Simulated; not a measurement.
# Mn2In4S8, BLYP: a self-consistent calculation at fixed positions

Program: an electronic-structure code (development build), plane waves with its own PAW datasets. The cell is a slab in vacuum. It was generated, and needn't be a real material.

## Input

Lengths are in Å, energies in eV and positions fractional. Keys for the starting density, mixing and convergence are left out.

```yaml
crystal:
  lattice:
    - [7.894704, 0.0, 0.0]
    - [3.694733, -6.632821, 0.0]
    - [0.0, 0.0, 22.02970358]
  atoms:
    - { symbol: Mn, position: [0.173204, 0.121139, 0.49609335], spin: -1.51 }
    - { symbol: Mn, position: [0.498669, 0.467945, 0.56614063], spin: -1.51 }
    - { symbol: In, position: [0.674784, 0.671266, 0.38584269] }
    - { symbol: In, position: [0.830935, 0.837101, 0.52327946] }
    - { symbol: In, position: [0.142222, 0.679243, 0.38651247] }
    - { symbol: In, position: [0.68863, 0.135207, 0.38797105] }
    - { symbol: S, position: [0.67357, 0.643384, 0.61349656] }
    - { symbol: S, position: [0.135888, 0.13955, 0.61415731] }
    - { symbol: S, position: [0.139714, 0.644083, 0.60655824] }
    - { symbol: S, position: [0.971396, 0.535635, 0.45834666] }
    - { symbol: S, position: [0.49672, 0.497218, 0.46141321] }
    - { symbol: S, position: [0.990824, 0.974407, 0.46003917] }
    - { symbol: S, position: [0.667116, 0.120965, 0.60820725] }
    - { symbol: S, position: [0.525209, 0.979794, 0.46815865] }
kpoints:
  mp_grid: { grid: [3, 3, 1], shift: [0.5, 0.0, 0.0] }
magnetization:
  spin_polarized: true
scf:
  occupations: { method: fermi_dirac }
  lower_state_search: "off"
hamiltonian:
  pseudopotentials: { kind: paw }
  xc: blyp
efield:
  axis: 3
  dipole_correction: true
basis:
  ecutwfc: 420
```

## Result

- Free energy: -37520.2128 eV per cell, -2680.0152 eV per atom (its zero depends on the PAW datasets)
- Valence electrons: 130
- Spin: collinear
- Total spin moment of the cell: about -4.2 μB

Electrons near each atom are the smooth valence density's integral over a sphere (radii in Å: Mn 1.40, In 1.40, S 1.32). The spheres may overlap, only waves up to 11 Å⁻¹ are summed, and the values aren't ionic charges. The spin moments are the program's own, from other spheres that don't overlap.

| Atom | Electrons | Spin moment, μB |
|---|---|---|
| Mn 1 | 13.85 | -3.95 |
| Mn 2 | 13.96 | -3.29 |
| In 3 | 11.35 | 0.04 |
| In 4 | 11.52 | -0.02 |
| In 5 | 11.38 | 0.04 |
| In 6 | 11.35 | 0.03 |
| S 7 | 4.92 | 0.63 |
| S 8 | 4.83 | 0.88 |
| S 9 | 4.95 | 0.57 |
| S 10 | 5.35 | 0.04 |
| S 11 | 5.22 | 0.11 |
| S 12 | 5.49 | 0.02 |
| S 13 | 5.03 | 0.39 |
| S 14 | 5.36 | 0.03 |

Long-wave Fourier components of the smooth valence density, as its integral over the cell times exp(-iG·r), in electrons:

| h k l | d, Å | Re | Im |
|---|---|---|---|
| 0 0 1 | 22.030 | -111 | -7.96 |
| 0 0 2 | 11.015 | 65.4 | 11.2 |
| 0 0 3 | 7.343 | -15.6 | -8.02 |
| 1 0 0 | 6.897 | -2.51 | 12.7 |
| 1 1 0 | 6.670 | 6.85 | 12.6 |
| 0 1 0 | 6.633 | 0.20 | 12.3 |
| 1 0 1 | 6.582 | 6.94 | -11.8 |
| 1 0 -1 | 6.582 | -4.30 | -6.70 |
| 1 1 1 | 6.384 | -0.37 | -7.83 |
| 1 1 -1 | 6.384 | -9.82 | -11.3 |
| 0 1 1 | 6.351 | 5.57 | -11.3 |
| 0 1 -1 | 6.351 | -9.31 | -7.04 |
| 1 0 2 | 5.846 | -5.79 | 6.07 |
| 1 0 -2 | 5.846 | 9.56 | -4.51 |

This state isn't known to be the ground state.
